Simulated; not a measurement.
# Ge2Pb2S2, PBE with spin-orbit coupling: a self-consistent calculation at fixed positions

Program: an electronic-structure code (development build), plane waves with its own PAW datasets. The cell is a known structure type with other elements put in, then strained and with its atoms displaced. It was generated, and needn't be a real material.

## Input

Lengths are in Å, energies in eV and positions fractional. Keys for the starting density, mixing and convergence are left out.

```yaml
crystal:
  lattice:
    - [3.739156, 0.009515, -0.021344]
    - [0.009515, 3.911584, 0.054031]
    - [-0.046946, 0.118838, 8.005767]
  atoms:
    - { symbol: Ge, position: [0.960846, 0.963514, 0.007008] }
    - { symbol: Ge, position: [0.552687, 0.448908, 0.991578] }
    - { symbol: Pb, position: [0.042215, 0.519983, 0.255894] }
    - { symbol: Pb, position: [0.538198, 0.017832, 0.718646] }
    - { symbol: S, position: [0.091718, 0.557088, 0.626684] }
    - { symbol: S, position: [0.502656, 0.970368, 0.402226] }
kpoints:
  mp_grid: { grid: [5, 5, 3], shift: [0.0, 0.5, 0.5] }
magnetization:
  noncollinear: true
  spin_orbit: true
scf:
  occupations: { method: fermi_dirac }
hamiltonian:
  pseudopotentials: { kind: paw_fr }
  xc: pbe
basis:
  ecutwfc: 420
```

## Result

- Free energy: -34281.2272 eV per cell, -5713.5379 eV per atom (its zero depends on the PAW datasets)
- Energy extrapolated to zero smearing: -34281.1699 eV per cell
- Valence electrons: 68
- k-points at the start of the run: 38
- Spin: spinor wavefunctions, with every site's spin moment under 0.01 μB

Electrons near each atom are the smooth valence density's integral over a sphere (radii in Å: Ge 1.40, Pb 1.40, S 1.32). The spheres may overlap, only waves up to 11 Å⁻¹ are summed, and the values aren't ionic charges.

| Atom | Electrons |
|---|---|
| Ge 1 | 13.09 |
| Ge 2 | 13.05 |
| Pb 3 | 12.10 |
| Pb 4 | 12.18 |
| S 5 | 5.30 |
| S 6 | 5.28 |

Long-wave Fourier components of the smooth valence density, as its integral over the cell times exp(-iG·r), in electrons:

| h k l | d, Å | Re | Im |
|---|---|---|---|
| 0 0 1 | 8.003 | 15.1 | 0.61 |
| 0 0 2 | 4.002 | 4.99 | -2.92 |
| 0 1 0 | 3.910 | 0.44 | 1.12 |
| 1 0 0 | 3.739 | -0.36 | 4.04 |
| 0 1 1 | 3.554 | 0.23 | 9.88 |
| 0 1 -1 | 3.474 | -3.36 | -13.8 |
| 1 0 -1 | 3.403 | 5.24 | 20.0 |
| 1 0 1 | 3.372 | -0.68 | -6.56 |
| 0 1 2 | 2.838 | 2.16 | -1.25 |
| 0 1 -2 | 2.757 | 0.96 | -0.25 |
| 1 0 -2 | 2.748 | -0.36 | 8.16 |
| 1 0 2 | 2.716 | -1.59 | 2.82 |
| 1 1 0 | 2.709 | 1.25 | 10.3 |
| 1 -1 0 | 2.695 | -1.13 | -2.66 |

This state isn't known to be the ground state.
